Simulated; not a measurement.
# Hf2Ge4O4Ag2Br2, a composed functional: a self-consistent calculation at fixed positions

Program: an electronic-structure code (development build), plane waves with its own PAW datasets. The cell is a stack of two films. It was generated, and needn't be a real material.

## Input

Lengths are in Å, energies in eV and positions fractional. Keys for the starting density, mixing and convergence are left out.

```yaml
crystal:
  lattice:
    - [10.455677, 0.103286, -0.23897]
    - [0.03797, 3.865425, 0.079959]
    - [-0.171953, 0.156507, 7.102095]
  atoms:
    - { symbol: Hf, position: [0.395509, 0.593321, 0.131503] }
    - { symbol: Hf, position: [0.903524, 0.09205, 0.270863] }
    - { symbol: Ge, position: [0.087488, 0.580802, 0.091793] }
    - { symbol: Ge, position: [0.20682, 0.085342, 0.299092] }
    - { symbol: Ge, position: [0.724471, 0.581629, 0.1297] }
    - { symbol: Ge, position: [0.5674, 0.072929, 0.270492] }
    - { symbol: O, position: [0.112828, 0.167043, 0.497731] }
    - { symbol: O, position: [0.25198, 0.639703, 0.845815] }
    - { symbol: Ag, position: [0.522784, 0.142234, 0.726681] }
    - { symbol: Ag, position: [0.850941, 0.635521, 0.629559] }
    - { symbol: Br, position: [0.73601, 0.132155, 0.845456] }
    - { symbol: Br, position: [0.621246, 0.649982, 0.516122] }
    - { symbol: O, position: [0.212305, 0.657317, 0.549484] }
    - { symbol: O, position: [0.15839, 0.151508, 0.797696] }
kpoints:
  mp_grid: { grid: [2, 5, 3], shift: [0.0, 0.0, 0.5] }
magnetization:
  spin_polarized: false
scf:
  occupations: { method: fermi_dirac }
  lower_state_search: "off"
hamiltonian:
  pseudopotentials: { kind: paw }
  xc:
    exchange: { pbe: { weight: 1.0, kappa: 1.004, mu: 0.1945 } }
    correlation: pbesol
basis:
  ecutwfc: 420
```

## Result

- Free energy: -71544.4749 eV per cell, -5110.3196 eV per atom (its zero depends on the PAW datasets)
- Energy extrapolated to zero smearing: -71544.2820 eV per cell
- Valence electrons: 184
- k-points at the start of the run: 16
- Spin: not polarised

Electrons near each atom are the smooth valence density's integral over a sphere (radii in Å: Hf 1.40, Ge 1.40, O 0.95, Ag 1.40, Br 1.40). The spheres may overlap, only waves up to 11 Å⁻¹ are summed, and the values aren't ionic charges.

| Atom | Electrons |
|---|---|
| Hf 1 | 23.66 |
| Hf 2 | 23.68 |
| Ge 3 | 12.64 |
| Ge 4 | 13.26 |
| Ge 5 | 12.86 |
| Ge 6 | 13.03 |
| O 7 | 5.44 |
| O 8 | 5.24 |
| Ag 9 | 18.06 |
| Ag 10 | 17.99 |
| Br 11 | 6.25 |
| Br 12 | 6.29 |
| O 13 | 5.22 |
| O 14 | 5.17 |

Long-wave Fourier components of the smooth valence density, as its integral over the cell times exp(-iG·r), in electrons:

| h k l | d, Å | Re | Im |
|---|---|---|---|
| 1 0 0 | 10.445 | -2.09 | 5.64 |
| 0 0 1 | 7.091 | 3.70 | -35.0 |
| 1 0 -1 | 6.002 | -7.56 | -2.95 |
| 1 0 1 | 5.741 | -16.7 | -19.5 |
| 2 0 0 | 5.223 | -0.61 | 4.56 |
| 2 0 -1 | 4.304 | -11.8 | 7.95 |
| 2 0 1 | 4.113 | 11.5 | -0.89 |
| 0 1 0 | 3.862 | -0.45 | -0.14 |
| 1 1 0 | 3.648 | 5.08 | 6.49 |
| 1 -1 0 | 3.598 | 1.06 | 6.03 |
| 0 0 2 | 3.546 | -44.3 | -36.6 |
| 3 0 0 | 3.482 | -36.4 | 11.5 |
| 0 1 1 | 3.455 | -23.8 | 2.30 |
| 1 0 -2 | 3.407 | 0.92 | -19.8 |

This state isn't known to be the ground state.
